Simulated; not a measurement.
# O6Na4K2Si2, a composed functional: a self-consistent calculation at fixed positions

Program: an electronic-structure code (development build), plane waves with its own PAW datasets. The cell is a known structure type with other elements put in, then strained and with its atoms displaced. It was generated, and needn't be a real material.

## Input

Lengths are in Å, energies in eV and positions fractional. Keys for the starting density, mixing and convergence are left out.

```yaml
crystal:
  lattice:
    - [6.106795, -0.002268, -0.004074]
    - [-0.002104, 5.662355, -0.004575]
    - [-0.003756, -0.004547, 5.63691]
  atoms:
    - { symbol: O, position: [0.237044, 0.717251, 0.047684] }
    - { symbol: O, position: [0.738489, 0.25052, 0.965461] }
    - { symbol: Na, position: [0.447119, 0.746783, 0.369031] }
    - { symbol: Na, position: [0.013708, 0.765496, 0.38132] }
    - { symbol: Na, position: [0.001255, 0.239754, 0.641218] }
    - { symbol: Na, position: [0.500212, 0.252757, 0.630262] }
    - { symbol: O, position: [0.240426, 0.94724, 0.65388] }
    - { symbol: O, position: [0.258259, 0.544035, 0.65478] }
    - { symbol: O, position: [0.726973, 0.043188, 0.33965] }
    - { symbol: O, position: [0.732462, 0.448356, 0.343544] }
    - { symbol: K, position: [0.74007, 0.745103, 0.929034] }
    - { symbol: K, position: [0.252055, 0.280185, 0.08127] }
    - { symbol: Si, position: [0.215722, 0.747346, 0.786877] }
    - { symbol: Si, position: [0.777207, 0.260117, 0.210866] }
kpoints:
  mp_grid: { grid: [3, 3, 3], shift: [0.5, 0.5, 0.0] }
magnetization:
  spin_polarized: false
scf:
  occupations: { method: fermi_dirac }
  lower_state_search: "off"
hamiltonian:
  pseudopotentials: { kind: paw }
  xc:
    exchange: { pbe: { weight: 1.0, kappa: 1.174, mu: 0.2732 } }
    correlation: pbesol
basis:
  ecutwfc: 420
```

## Result

- Free energy: -13847.4549 eV per cell, -989.1039 eV per atom (its zero depends on the PAW datasets)
- Energy extrapolated to zero smearing: -13847.4002 eV per cell
- Valence electrons: 98
- k-points at the start of the run: 14
- Spin: not polarised

Electrons near each atom are the smooth valence density's integral over a sphere (radii in Å: O 0.95, Na 1.40, K 1.40, Si 1.40). The spheres may overlap, only waves up to 11 Å⁻¹ are summed, and the values aren't ionic charges.

| Atom | Electrons |
|---|---|
| O 1 | 5.94 |
| O 2 | 6.01 |
| Na 3 | 8.52 |
| Na 4 | 8.48 |
| Na 5 | 8.46 |
| Na 6 | 8.47 |
| O 7 | 6.08 |
| O 8 | 6.06 |
| O 9 | 5.96 |
| O 10 | 6.09 |
| K 11 | 7.92 |
| K 12 | 7.95 |
| Si 13 | 9.87 |
| Si 14 | 10.21 |

Long-wave Fourier components of the smooth valence density, as its integral over the cell times exp(-iG·r), in electrons:

| h k l | d, Å | Re | Im |
|---|---|---|---|
| 1 0 0 | 6.107 | -0.29 | -3.35 |
| 0 1 0 | 5.662 | -2.02 | 0.02 |
| 0 0 1 | 5.637 | -9.24 | -0.35 |
| 1 -1 0 | 4.154 | -9.25 | 0.80 |
| 1 1 0 | 4.151 | 12.8 | 3.51 |
| 1 0 -1 | 4.145 | -10.4 | 1.36 |
| 1 0 1 | 4.139 | 10.8 | 4.10 |
| 0 1 -1 | 3.998 | -12.5 | -1.32 |
| 0 1 1 | 3.992 | 6.85 | -0.27 |
| 1 1 -1 | 3.346 | -6.92 | 2.70 |
| 1 -1 1 | 3.344 | 4.51 | 5.08 |
| 1 -1 -1 | 3.343 | 2.91 | -0.24 |
| 1 1 1 | 3.339 | -5.36 | -0.62 |
| 2 0 0 | 3.053 | -14.3 | -1.61 |

This state isn't known to be the ground state.
